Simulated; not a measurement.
# Au, RPBE: a self-consistent calculation at fixed positions

Program: an electronic-structure code (development build), plane waves with its own PAW datasets. The system is an isolated atom, molecule or cluster in a periodic box.

## Input

Lengths are in Å, energies in eV and positions fractional. Keys for the starting density, mixing and convergence are left out.

```yaml
crystal:
  lattice:
    - [7.923417, 0.0, 0.0]
    - [0.0, 7.923417, 0.0]
    - [0.0, 0.0, 7.923417]
  atoms:
    - { symbol: Au, position: [0.5, 0.5, 0.5], spin: -2.0 }
kpoints:
  mp_grid: { grid: [1, 1, 1], shift: [0.0, 0.0, 0.0] }
magnetization:
  spin_polarized: true
scf:
  occupations: { method: fermi_dirac }
  lower_state_search: "off"
hamiltonian:
  pseudopotentials: { kind: paw }
  xc: rpbe
basis:
  ecutwfc: 420
```

## Result

- Free energy: -13161.0503 eV per cell, -13161.0503 eV per atom (its zero depends on the PAW datasets)
- Valence electrons: 19
- Spin: collinear
- Total spin moment of the cell: about -0.9 μB

Electrons near each atom are the smooth valence density's integral over a sphere (radii in Å: Au 1.40). The spheres may overlap, only waves up to 11 Å⁻¹ are summed, and the values aren't ionic charges. The spin moments are the program's own, from other spheres that don't overlap.

| Atom | Electrons | Spin moment, μB |
|---|---|---|
| Au 1 | 17.55 | -0.93 |

Long-wave Fourier components of the smooth valence density, as its integral over the cell times exp(-iG·r), in electrons:

| h k l | d, Å | Re | Im |
|---|---|---|---|
| 0 0 1 | 7.923 | -17.6 | 0.00 |
| 0 1 0 | 7.923 | -17.6 | 0.00 |
| 1 0 0 | 7.923 | -17.6 | 0.00 |
| 0 1 1 | 5.603 | 16.4 | 0.00 |
| 0 1 -1 | 5.603 | 16.4 | 0.00 |
| 1 0 1 | 5.603 | 16.4 | 0.00 |
| 1 0 -1 | 5.603 | 16.4 | 0.00 |
| 1 1 0 | 5.603 | 16.4 | 0.00 |
| 1 -1 0 | 5.603 | 16.4 | 0.00 |
| 1 1 1 | 4.575 | -15.3 | 0.00 |
| 1 1 -1 | 4.575 | -15.3 | 0.00 |
| 1 -1 1 | 4.575 | -15.3 | 0.00 |
| 1 -1 -1 | 4.575 | -15.3 | 0.00 |
| 0 0 2 | 3.962 | 14.3 | 0.00 |

This state isn't known to be the ground state.
